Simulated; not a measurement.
# Si, a composed functional: a self-consistent calculation at fixed positions

Program: an electronic-structure code (development build), plane waves with its own PAW datasets. The system is an isolated atom, molecule or cluster in a periodic box.

## Input

Lengths are in Å, energies in eV and positions fractional. Keys for the starting density, mixing and convergence are left out.

```yaml
crystal:
  lattice:
    - [11.487302, 0.0, 0.0]
    - [0.0, 11.232854, 0.0]
    - [0.0, 0.0, 10.302075]
  atoms:
    - { symbol: Si, position: [0.84128, 0.688186, 0.143837] }
kpoints:
  mp_grid: { grid: [1, 1, 1], shift: [0.0, 0.0, 0.0] }
magnetization:
  spin_polarized: false
scf:
  occupations: { method: fermi_dirac, width: 0.0181 }
  lower_state_search: "off"
hamiltonian:
  pseudopotentials: { kind: paw }
  xc: { exchange: r2scan, correlation: pbe }
basis:
  ecutwfc: 500
```

## Result

- Free energy: -632.8894 eV per cell, -632.8894 eV per atom (its zero depends on the PAW datasets)
- Energy extrapolated to zero smearing: -632.8548 eV per cell
- Valence electrons: 4
- k-points at the start of the run: 1
- Spin: not polarised

Electrons near each atom are the smooth valence density's integral over a sphere (radii in Å: Si 1.40). The spheres may overlap, only waves up to 11 Å⁻¹ are summed, and the values aren't ionic charges.

| Atom | Electrons |
|---|---|
| Si 1 | 2.53 |

Long-wave Fourier components of the smooth valence density, as its integral over the cell times exp(-iG·r), in electrons:

| h k l | d, Å | Re | Im |
|---|---|---|---|
| 1 0 0 | 11.487 | 1.96 | 3.04 |
| 0 1 0 | 11.233 | -1.36 | 3.33 |
| 0 0 1 | 10.302 | 2.18 | -2.77 |
| 1 1 0 | 8.031 | -3.20 | 0.60 |
| 1 -1 0 | 8.031 | 1.86 | -2.67 |
| 1 0 1 | 7.670 | 3.18 | 0.30 |
| 1 0 -1 | 7.670 | -1.04 | 3.02 |
| 0 1 1 | 7.592 | 1.57 | 2.77 |
| 0 1 -1 | 7.592 | -3.06 | 0.88 |
| 1 1 1 | 6.334 | -1.33 | 2.55 |
| 1 1 -1 | 6.334 | -2.17 | -1.90 |
| 1 -1 1 | 6.334 | -0.84 | -2.76 |
| 1 -1 -1 | 6.334 | 2.88 | -0.17 |
| 2 0 0 | 5.744 | -1.10 | 2.45 |

A later search on this cell and these settings reached a state 33 meV per atom lower, so the state above isn't the ground state.
